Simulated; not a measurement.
# Tm2In6, PBE +U: a self-consistent calculation at fixed positions

Program: an electronic-structure code (development build), plane waves with its own PAW datasets. The cell matches entry 1538914 of the Crystallography Open Database, at 1.035 times its volume per atom.

## Input

Lengths are in Å, energies in eV and positions fractional. Keys for the starting density, mixing and convergence are left out.

```yaml
crystal:
  lattice:
    - [4.5065778, 0.0, 0.0]
    - [0.0, 9.0131556, 0.0]
    - [0.0, 0.0, 4.5065778]
  atoms:
    - { symbol: Tm, position: [0.0, 0.0, 0.0], spin: 2.0 }
    - { symbol: Tm, position: [0.0, 0.5, 0.0], spin: -2.0 }
    - { symbol: In, position: [0.0, 0.25, 0.5] }
    - { symbol: In, position: [0.0, 0.75, 0.5] }
    - { symbol: In, position: [0.5, 0.0, 0.5] }
    - { symbol: In, position: [0.5, 0.5, 0.5] }
    - { symbol: In, position: [0.5, 0.25, 0.0] }
    - { symbol: In, position: [0.5, 0.75, 0.0] }
kpoints:
  mp_grid: { grid: [4, 2, 4], shift: [0.5, 0.0, 0.5] }
magnetization:
  spin_polarized: true
scf:
  occupations: { method: fermi_dirac }
hamiltonian:
  pseudopotentials: { kind: paw }
  xc: pbe
  hubbard:
    projectors: all-electron-ortho-atomic
    sites: [{ species: Tm, l: f, u_eff: 3.73 }]
basis:
  ecutwfc: 420
```

## Result

- Free energy: -59411.7461 eV per cell, -7426.4683 eV per atom (its zero depends on the PAW datasets)
- Energy extrapolated to zero smearing: -59411.6519 eV per cell
- Valence electrons: 124
- k-points at the start of the run: 16 (the crystal's symmetry wasn't imposed)
- Spin: collinear
- Total spin moment of the cell: about 0.0 μB

Electrons near each atom are the smooth valence density's integral over a sphere (radii in Å: Tm 1.40, In 1.40). The spheres may overlap, only waves up to 11 Å⁻¹ are summed, and the values aren't ionic charges. The spin moments are the program's own, from other spheres that don't overlap.

| Atom | Electrons | Spin moment, μB |
|---|---|---|
| Tm 1 | 21.05 | 1.11 |
| Tm 2 | 21.05 | -1.11 |
| In 3 | 11.54 | 0.00 |
| In 4 | 11.54 | 0.00 |
| In 5 | 11.55 | -0.01 |
| In 6 | 11.55 | 0.01 |
| In 7 | 11.54 | 0.00 |
| In 8 | 11.54 | 0.00 |

Long-wave Fourier components of the smooth valence density, as its integral over the cell times exp(-iG·r), in electrons:

| h k l | d, Å | Re | Im |
|---|---|---|---|
| 0 0 1 | 4.507 | 18.1 | 0.00 |
| 0 2 0 | 4.507 | 18.2 | 0.00 |
| 1 0 0 | 4.507 | 18.1 | 0.00 |
| 0 2 1 | 3.187 | 16.7 | 0.00 |
| 0 2 -1 | 3.187 | 16.7 | 0.00 |
| 1 0 1 | 3.187 | 16.7 | 0.00 |
| 1 0 -1 | 3.187 | 16.7 | 0.00 |
| 1 2 0 | 3.187 | 16.7 | 0.00 |
| 1 -2 0 | 3.187 | 16.7 | 0.00 |
| 1 2 1 | 2.602 | 68.2 | 0.00 |
| 1 2 -1 | 2.602 | 68.2 | 0.00 |
| 1 -2 1 | 2.602 | 68.2 | 0.00 |
| 1 -2 -1 | 2.602 | 68.2 | 0.00 |
| 0 0 2 | 2.253 | 59.3 | 0.00 |

This state isn't known to be the ground state. An open f shell has many self-consistent states, and a run often ends in a higher one.
